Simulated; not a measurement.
# Pd3Zn, a composed functional: a self-consistent calculation at fixed positions

Program: an electronic-structure code (development build), plane waves with its own PAW datasets. The cell is a known structure type with other elements put in, then strained and with its atoms displaced. It was generated, and needn't be a real material.

## Input

Lengths are in Å, energies in eV and positions fractional. Keys for the starting density, mixing and convergence are left out.

```yaml
crystal:
  lattice:
    - [3.679221, 0.126937, 0.039015]
    - [0.126937, 3.814583, 0.006089]
    - [0.039015, 0.006089, 3.812806]
  atoms:
    - { symbol: Pd, position: [0.898836, 0.49273, 0.465112], spin: 1.0 }
    - { symbol: Pd, position: [0.512836, 0.961555, 0.517829], spin: -1.0 }
    - { symbol: Pd, position: [0.445364, 0.47567, 0.970006], spin: 1.0 }
    - { symbol: Zn, position: [0.025792, 0.993513, 0.091729] }
kpoints:
  mp_grid: { grid: [3, 3, 3], shift: [0, 0, 0] }
magnetization:
  spin_polarized: true
scf:
  occupations: { method: fermi_dirac, width: 0.0126 }
hamiltonian:
  pseudopotentials: { kind: paw }
  xc: { exchange: pbesol, correlation: pbesol, exx: { coeff: 0.101 } }
basis:
  ecutwfc: 420
```

## Result

The hybrid ran on the mesh above. Its free energy and density were then corrected to a 5×5×5 mesh, by adding the change that a PBEsol run showed between the two meshes.

- Free energy: -24029.5464 eV per cell, -6007.3866 eV per atom (its zero depends on the PAW datasets)
- Valence electrons: 66
- k-points at the start of the run: 14
- Spin: collinear
- Total spin moment of the cell: about 0.0 μB

Electrons near each atom are the smooth valence density's integral over a sphere (radii in Å: Pd 1.40, Zn 1.40). The spheres may overlap, only waves up to 11 Å⁻¹ are summed, and the values aren't ionic charges. The spin moments are the program's own, from other spheres that don't overlap.

| Atom | Electrons | Spin moment, μB |
|---|---|---|
| Pd 1 | 17.87 | -0.06 |
| Pd 2 | 17.82 | -0.07 |
| Pd 3 | 17.64 | -0.02 |
| Zn 4 | 11.83 | 0.00 |

Long-wave Fourier components of the smooth valence density, as its integral over the cell times exp(-iG·r), in electrons:

| h k l | d, Å | Re | Im |
|---|---|---|---|
| 0 0 1 | 3.812 | -5.51 | -4.08 |
| 0 1 0 | 3.808 | -4.40 | 0.94 |
| 1 0 0 | 3.672 | -5.95 | 2.97 |
| 1 1 0 | 2.737 | -1.59 | -4.35 |
| 0 1 1 | 2.697 | -3.50 | -6.21 |
| 0 1 -1 | 2.691 | -3.67 | -0.53 |
| 1 0 1 | 2.673 | 0.18 | -20.6 |
| 1 0 -1 | 2.618 | -2.22 | -2.32 |
| 1 -1 0 | 2.558 | -0.58 | -2.05 |
| 1 1 1 | 2.242 | 26.0 | 8.17 |
| 1 1 -1 | 2.206 | 30.0 | 11.6 |
| 1 -1 1 | 2.137 | 25.3 | 0.74 |
| 1 -1 -1 | 2.112 | 29.5 | 3.67 |
| 0 0 2 | 1.906 | 21.7 | -1.68 |

This state isn't known to be the ground state.
